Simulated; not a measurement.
# O6Rb2C4B2, r2SCAN: a self-consistent calculation at fixed positions

Program: an electronic-structure code (development build), plane waves with its own PAW datasets. The cell is a known structure type with other elements put in, then strained and with its atoms displaced. It was generated, and needn't be a real material.

## Input

Lengths are in Å, energies in eV and positions fractional. Keys for the starting density, mixing and convergence are left out.

```yaml
crystal:
  lattice:
    - [5.462341, -0.167398, -0.02214]
    - [-0.155033, 5.03262, 0.006358]
    - [-0.020032, 0.006211, 4.814277]
  atoms:
    - { symbol: O, position: [0.256584, 0.963941, 0.64858] }
    - { symbol: O, position: [0.257908, 0.525044, 0.657476] }
    - { symbol: O, position: [0.742266, 0.044226, 0.351192] }
    - { symbol: O, position: [0.746154, 0.448877, 0.338097] }
    - { symbol: Rb, position: [0.742963, 0.755809, 0.888624] }
    - { symbol: Rb, position: [0.247946, 0.249696, 0.107257] }
    - { symbol: O, position: [0.250993, 0.747089, 0.034437] }
    - { symbol: O, position: [0.753045, 0.24872, 0.960766] }
    - { symbol: C, position: [0.48032, 0.751772, 0.359376] }
    - { symbol: C, position: [0.028899, 0.754343, 0.363866] }
    - { symbol: C, position: [0.978461, 0.256538, 0.641539] }
    - { symbol: C, position: [0.524497, 0.256591, 0.633314] }
    - { symbol: B, position: [0.260736, 0.751073, 0.78996] }
    - { symbol: B, position: [0.742363, 0.245202, 0.215573] }
kpoints:
  mp_grid: { grid: [4, 4, 4], shift: [0.0, 0.0, 0.0] }
magnetization:
  spin_polarized: false
scf:
  occupations: { method: fermi_dirac }
  lower_state_search: "off"
hamiltonian:
  pseudopotentials: { kind: paw }
  xc: r2scan
basis:
  ecutwfc: 500
```

## Result

- Free energy: -11253.5325 eV per cell, -803.8237 eV per atom (its zero depends on the PAW datasets)
- Energy extrapolated to zero smearing: -11253.3926 eV per cell
- Valence electrons: 76
- k-points at the start of the run: 36
- Spin: not polarised

Electrons near each atom are the smooth valence density's integral over a sphere (radii in Å: O 0.95, Rb 1.40, C 1.06, B 1.15). The spheres may overlap, only waves up to 11 Å⁻¹ are summed, and the values aren't ionic charges.

| Atom | Electrons |
|---|---|
| O 1 | 5.91 |
| O 2 | 5.88 |
| O 3 | 6.00 |
| O 4 | 6.02 |
| Rb 5 | 7.68 |
| Rb 6 | 7.69 |
| O 7 | 6.09 |
| O 8 | 6.03 |
| C 9 | 3.09 |
| C 10 | 3.07 |
| C 11 | 3.09 |
| C 12 | 3.09 |
| B 13 | 7.31 |
| B 14 | 8.06 |

Long-wave Fourier components of the smooth valence density, as its integral over the cell times exp(-iG·r), in electrons:

| h k l | d, Å | Re | Im |
|---|---|---|---|
| 1 0 0 | 5.455 | -1.30 | -0.01 |
| 0 1 0 | 5.026 | 0.12 | -1.12 |
| 0 0 1 | 4.814 | 1.23 | 0.12 |
| 1 -1 0 | 3.814 | -9.03 | 0.91 |
| 1 0 -1 | 3.624 | -8.99 | 0.05 |
| 1 0 1 | 3.595 | 9.75 | -0.17 |
| 1 1 0 | 3.588 | 9.02 | -0.06 |
| 0 1 1 | 3.480 | -3.70 | 0.40 |
| 0 1 -1 | 3.473 | 3.03 | 0.71 |
| 1 -1 -1 | 3.000 | 1.21 | -0.34 |
| 1 -1 1 | 2.979 | -0.41 | 1.38 |
| 1 1 -1 | 2.882 | -0.16 | 0.40 |
| 1 1 1 | 2.872 | -0.08 | -0.99 |
| 2 0 0 | 2.727 | -27.3 | -0.28 |

This state isn't known to be the ground state.
